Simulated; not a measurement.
# Ga4P4, a composed functional: a self-consistent calculation at fixed positions

Program: an electronic-structure code (development build), plane waves with its own PAW datasets. The cell is a known structure type with other elements put in, at an estimated volume, with no exact symmetry. It was generated, and needn't be a real material.

## Input

Lengths are in Å, energies in eV and positions fractional. Keys for the starting density, mixing and convergence are left out.

```yaml
crystal:
  lattice:
    - [-5.4031208, -0.00600507, 0.01015322]
    - [-0.01015322, 0.02058894, 5.47755828]
    - [2.70248886, 5.41288091, 2.75429147]
  atoms:
    - { symbol: Ga, position: [0.000131, 0.988086, 0.014395] }
    - { symbol: Ga, position: [0.512592, 0.494047, 0.99675] }
    - { symbol: Ga, position: [0.795212, 0.722533, 0.544296] }
    - { symbol: Ga, position: [0.270809, 0.249354, 0.475273] }
    - { symbol: P, position: [0.864739, 0.058896, 0.287412] }
    - { symbol: P, position: [0.371201, 0.732474, 0.232769] }
    - { symbol: P, position: [0.609837, 0.870561, 0.743265] }
    - { symbol: P, position: [0.14723, 0.40364, 0.751032] }
kpoints:
  mp_grid: { grid: [4, 4, 4], shift: [0.5, 0.0, 0.0] }
magnetization:
  spin_polarized: false
scf:
  occupations: { method: fermi_dirac }
  lower_state_search: "off"
hamiltonian:
  pseudopotentials: { kind: paw }
  xc: { exchange: rpbe, correlation: lda }
basis:
  ecutwfc: 420
```

## Result

- Free energy: -18389.6390 eV per cell, -2298.7049 eV per atom (its zero depends on the PAW datasets)
- Energy extrapolated to zero smearing: -18389.6376 eV per cell
- Valence electrons: 72
- k-points at the start of the run: 32
- Spin: not polarised

Electrons near each atom are the smooth valence density's integral over a sphere (radii in Å: Ga 1.40, P 1.39). The spheres may overlap, only waves up to 11 Å⁻¹ are summed, and the values aren't ionic charges.

| Atom | Electrons |
|---|---|
| Ga 1 | 12.54 |
| Ga 2 | 12.30 |
| Ga 3 | 12.84 |
| Ga 4 | 12.06 |
| P 5 | 4.87 |
| P 6 | 4.87 |
| P 7 | 4.83 |
| P 8 | 4.93 |

Long-wave Fourier components of the smooth valence density, as its integral over the cell times exp(-iG·r), in electrons:

| h k l | d, Å | Re | Im |
|---|---|---|---|
| 0 0 1 | 5.399 | -0.06 | 0.67 |
| 0 1 1 | 4.900 | -2.12 | -3.58 |
| 0 1 0 | 4.870 | 0.50 | 3.02 |
| 1 0 -1 | 4.836 | 1.78 | 1.03 |
| 1 0 0 | 4.828 | 1.03 | 0.02 |
| 1 1 0 | 3.854 | -0.58 | 2.89 |
| 1 -1 -1 | 3.839 | 0.97 | 2.44 |
| 1 1 1 | 3.142 | 35.7 | -11.5 |
| 1 -1 -2 | 3.139 | 37.4 | -11.5 |
| 1 1 -1 | 3.131 | 37.1 | 7.02 |
| 1 -1 0 | 3.119 | 35.2 | 0.57 |
| 0 1 2 | 3.019 | 6.00 | -2.66 |
| 1 0 -2 | 2.999 | -5.19 | 2.65 |
| 0 1 -1 | 2.998 | 3.85 | 4.14 |

This state isn't known to be the ground state.
